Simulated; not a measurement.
# Ge8Ag8La8, r2SCAN: a self-consistent calculation at fixed positions

Program: an electronic-structure code (development build), plane waves with its own PAW datasets. The cell is strained, with displaced atoms. It was generated, and needn't be a real material.

## Input

Lengths are in Å, energies in eV and positions fractional. Keys for the starting density, mixing and convergence are left out.

```yaml
crystal:
  lattice:
    - [4.545839, 7.973666, -0.075183]
    - [-4.409731, 7.895084, -0.120727]
    - [0.039447, -0.097967, 7.751859]
  atoms:
    - { symbol: Ge, position: [0.186983, 0.167554, 0.482693] }
    - { symbol: Ge, position: [0.166575, 0.656048, 0.457384] }
    - { symbol: Ge, position: [0.666179, 0.185424, 0.45003] }
    - { symbol: Ge, position: [0.69104, 0.660791, 0.44897] }
    - { symbol: Ge, position: [0.33882, 0.317345, 0.96677] }
    - { symbol: Ge, position: [0.322515, 0.842721, 0.944433] }
    - { symbol: Ge, position: [0.855316, 0.307676, 0.96054] }
    - { symbol: Ge, position: [0.818743, 0.843215, 0.963604] }
    - { symbol: Ag, position: [0.17299, 0.124962, 0.00953] }
    - { symbol: Ag, position: [0.177744, 0.676965, 0.989016] }
    - { symbol: Ag, position: [0.675005, 0.180067, 0.007456] }
    - { symbol: Ag, position: [0.636715, 0.691573, 0.990235] }
    - { symbol: Ag, position: [0.334187, 0.33354, 0.483465] }
    - { symbol: Ag, position: [0.329579, 0.828309, 0.498794] }
    - { symbol: Ag, position: [0.828908, 0.354914, 0.490141] }
    - { symbol: Ag, position: [0.849097, 0.815657, 0.492298] }
    - { symbol: La, position: [0.043962, 0.963819, 0.245294] }
    - { symbol: La, position: [0.020765, 0.45197, 0.250388] }
    - { symbol: La, position: [0.516552, 0.018686, 0.270176] }
    - { symbol: La, position: [0.49481, 0.518022, 0.251013] }
    - { symbol: La, position: [0.015045, 0.983876, 0.793988] }
    - { symbol: La, position: [0.987656, 0.523691, 0.796776] }
    - { symbol: La, position: [0.502102, 0.01783, 0.7454] }
    - { symbol: La, position: [0.491054, 0.49898, 0.777979] }
kpoints:
  mp_grid: { grid: [3, 3, 3], shift: [0.5, 0.0, 0.5] }
magnetization:
  spin_polarized: false
scf:
  occupations: { method: fermi_dirac }
  lower_state_search: "off"
hamiltonian:
  pseudopotentials: { kind: paw }
  xc: r2scan
basis:
  ecutwfc: 500
```

## Result

- Free energy: -145383.4954 eV per cell, -6057.6456 eV per atom (its zero depends on the PAW datasets)
- Energy extrapolated to zero smearing: -145383.4533 eV per cell
- Valence electrons: 352
- k-points at the start of the run: 14
- Spin: not polarised

Electrons near each atom are the smooth valence density's integral over a sphere (radii in Å: Ge 1.40, Ag 1.40, La 1.40). The spheres may overlap, only waves up to 11 Å⁻¹ are summed, and the values aren't ionic charges.

| Atom | Electrons |
|---|---|
| Ge 1 | 13.12 |
| Ge 2 | 13.18 |
| Ge 3 | 13.05 |
| Ge 4 | 13.16 |
| Ge 5 | 13.10 |
| Ge 6 | 13.60 |
| Ge 7 | 13.19 |
| Ge 8 | 13.15 |
| Ag 9 | 18.47 |
| Ag 10 | 18.35 |
| Ag 11 | 18.29 |
| Ag 12 | 18.24 |
| Ag 13 | 18.38 |
| Ag 14 | 18.19 |
| Ag 15 | 18.24 |
| Ag 16 | 18.25 |
| La 17 | 8.22 |
| La 18 | 8.24 |
| La 19 | 8.25 |
| La 20 | 8.22 |
| La 21 | 8.39 |
| La 22 | 8.25 |
| La 23 | 8.21 |
| La 24 | 8.22 |

Long-wave Fourier components of the smooth valence density, as the integral over the cell of the density times exp(-iG·r), in electrons:

| h k l | d, Å | Re | Im |
|---|---|---|---|
| 1 1 0 | 7.932 | 4.58 | -2.27 |
| 1 0 0 | 7.857 | -1.57 | -7.37 |
| 0 0 1 | 7.750 | 5.51 | -4.01 |
| 0 1 0 | 7.740 | 3.62 | 3.09 |
| 1 1 -1 | 5.614 | 10.8 | -5.51 |
| 0 1 -1 | 5.536 | 18.8 | -1.78 |
| 1 0 -1 | 5.526 | -1.64 | -1.90 |
| 1 0 1 | 5.508 | 1.98 | -0.95 |
| 1 1 1 | 5.475 | 14.1 | -3.92 |
| 0 1 1 | 5.419 | 7.31 | 3.82 |
| 2 1 0 | 4.588 | -0.75 | -9.00 |
| 1 2 0 | 4.519 | 1.73 | -2.30 |
| 1 -1 0 | 4.477 | -1.75 | -10.3 |
| 2 1 -1 | 3.977 | -0.17 | -3.05 |

This state isn't known to be the ground state.
